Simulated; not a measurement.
# Te5Se, r2SCAN: a self-consistent calculation at fixed positions

Program: an electronic-structure code (development build), plane waves with its own PAW datasets. The cell is a crystal's, with a point defect. It was generated, and needn't be a real material.

## Input

Lengths are in Å, energies in eV and positions fractional. Keys for the starting density, mixing and convergence are left out.

```yaml
crystal:
  lattice:
    - [4.160531, 0.228112, -6.101535]
    - [-1.926363, 3.750717, -0.032818]
    - [3.916563, -0.013546, 5.918107]
  atoms:
    - { symbol: Te, position: [0.469262, 0.998019, 0.790939] }
    - { symbol: Se, position: [0.986837, 0.02852, 0.311304] }
    - { symbol: Te, position: [0.16667, 0.282919, 0.844031] }
    - { symbol: Te, position: [0.681997, 0.273915, 0.337308] }
    - { symbol: Te, position: [0.365707, 0.736124, 0.366274] }
    - { symbol: Te, position: [0.864374, 0.740831, 0.874335] }
kpoints:
  mp_grid: { grid: [3, 5, 3], shift: [0.0, 0.0, 0.5] }
magnetization:
  spin_polarized: false
scf:
  occupations: { method: fermi_dirac }
  lower_state_search: "off"
hamiltonian:
  pseudopotentials: { kind: paw }
  xc: r2scan
basis:
  ecutwfc: 500
```

## Result

- Free energy: -40451.5758 eV per cell, -6741.9293 eV per atom (its zero depends on the PAW datasets)
- Energy extrapolated to zero smearing: -40451.5600 eV per cell
- Valence electrons: 96
- k-points at the start of the run: 23
- Spin: not polarised

Electrons near each atom are the smooth valence density's integral over a sphere (radii in Å: Te 1.40, Se 1.40). The spheres may overlap, only waves up to 11 Å⁻¹ are summed, and the values aren't ionic charges.

| Atom | Electrons |
|---|---|
| Te 1 | 14.09 |
| Se 2 | 14.86 |
| Te 3 | 14.01 |
| Te 4 | 13.96 |
| Te 5 | 14.03 |
| Te 6 | 13.97 |

Long-wave Fourier components of the smooth valence density, as its integral over the cell times exp(-iG·r), in electrons:

| h k l | d, Å | Re | Im |
|---|---|---|---|
| 1 0 0 | 6.382 | 1.91 | -0.79 |
| 0 0 1 | 6.072 | -0.92 | -0.83 |
| 1 0 -1 | 6.002 | 1.17 | 2.40 |
| 0 1 -1 | 3.974 | 0.22 | 1.58 |
| 1 -1 0 | 3.948 | 0.16 | 2.89 |
| 0 1 0 | 3.798 | 17.6 | -1.79 |
| 1 0 1 | 3.637 | 15.1 | -2.86 |
| 2 0 -1 | 3.592 | -0.55 | -0.41 |
| 1 -1 1 | 3.490 | 16.8 | -0.92 |
| 1 0 -2 | 3.426 | 1.04 | -3.12 |
| 1 1 -1 | 3.268 | -25.1 | 52.8 |
| 2 0 0 | 3.191 | 6.45 | 9.10 |
| 1 -1 -1 | 3.154 | 6.58 | -8.21 |
| 2 -1 0 | 3.041 | 54.9 | 0.12 |

This state isn't known to be the ground state.
